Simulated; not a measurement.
# Re2Hf4, PBE: a self-consistent calculation at fixed positions

Program: an electronic-structure code (development build), plane waves with its own PAW datasets. The cell is a known structure type with other elements put in, then strained and with its atoms displaced. It was generated, and needn't be a real material.

## Input

Lengths are in Å, energies in eV and positions fractional. Keys for the starting density, mixing and convergence are left out.

```yaml
crystal:
  lattice:
    - [-0.003631, -0.00623, 5.123598]
    - [3.222499, -3.223789, 2.563441]
    - [3.226919, 3.224577, -2.56803]
  atoms:
    - { symbol: Re, position: [0.259699, 0.993957, 0.022529] }
    - { symbol: Re, position: [0.745054, 0.021971, 0.996855] }
    - { symbol: Hf, position: [0.696862, 0.48044, 0.856551] }
    - { symbol: Hf, position: [0.114054, 0.218836, 0.451886] }
    - { symbol: Hf, position: [0.316786, 0.504716, 0.203803] }
    - { symbol: Hf, position: [0.82816, 0.808242, 0.493149] }
kpoints:
  mp_grid: { grid: [5, 4, 4], shift: [0.0, 0.0, 0.0] }
magnetization:
  spin_polarized: false
scf:
  occupations: { method: fermi_dirac }
  lower_state_search: "off"
hamiltonian:
  pseudopotentials: { kind: paw }
  xc: pbe
basis:
  ecutwfc: 420
```

## Result

- Free energy: -84619.8557 eV per cell, -14103.3093 eV per atom (its zero depends on the PAW datasets)
- Energy extrapolated to zero smearing: -84619.7444 eV per cell
- Valence electrons: 134
- k-points at the start of the run: 42
- Spin: not polarised

Electrons near each atom are the smooth valence density's integral over a sphere (radii in Å: Re 1.40, Hf 1.40). The spheres may overlap, only waves up to 11 Å⁻¹ are summed, and the values aren't ionic charges.

| Atom | Electrons |
|---|---|
| Re 1 | 14.29 |
| Re 2 | 14.27 |
| Hf 3 | 24.42 |
| Hf 4 | 24.44 |
| Hf 5 | 24.33 |
| Hf 6 | 24.32 |

Long-wave Fourier components of the smooth valence density, as its integral over the cell times exp(-iG·r), in electrons:

| h k l | d, Å | Re | Im |
|---|---|---|---|
| 0 0 1 | 4.558 | 0.35 | -12.5 |
| 0 1 0 | 4.557 | -8.15 | -4.19 |
| 1 1 -1 | 4.015 | 6.46 | -6.84 |
| 1 0 -1 | 4.014 | 6.12 | 3.81 |
| 1 1 0 | 4.009 | -4.79 | -2.30 |
| 1 0 0 | 4.005 | 9.06 | 5.27 |
| 0 1 1 | 3.225 | -11.0 | -1.24 |
| 0 1 -1 | 3.221 | -6.44 | -2.93 |
| 2 1 -1 | 2.562 | 46.7 | 8.00 |
| 1 0 -2 | 2.516 | 41.7 | 7.93 |
| 1 1 -2 | 2.515 | -48.0 | -5.29 |
| 1 2 -1 | 2.513 | 45.4 | -0.66 |
| 1 -1 -1 | 2.513 | -51.5 | -4.99 |
| 1 2 0 | 2.513 | -42.4 | -1.32 |

This state isn't known to be the ground state.
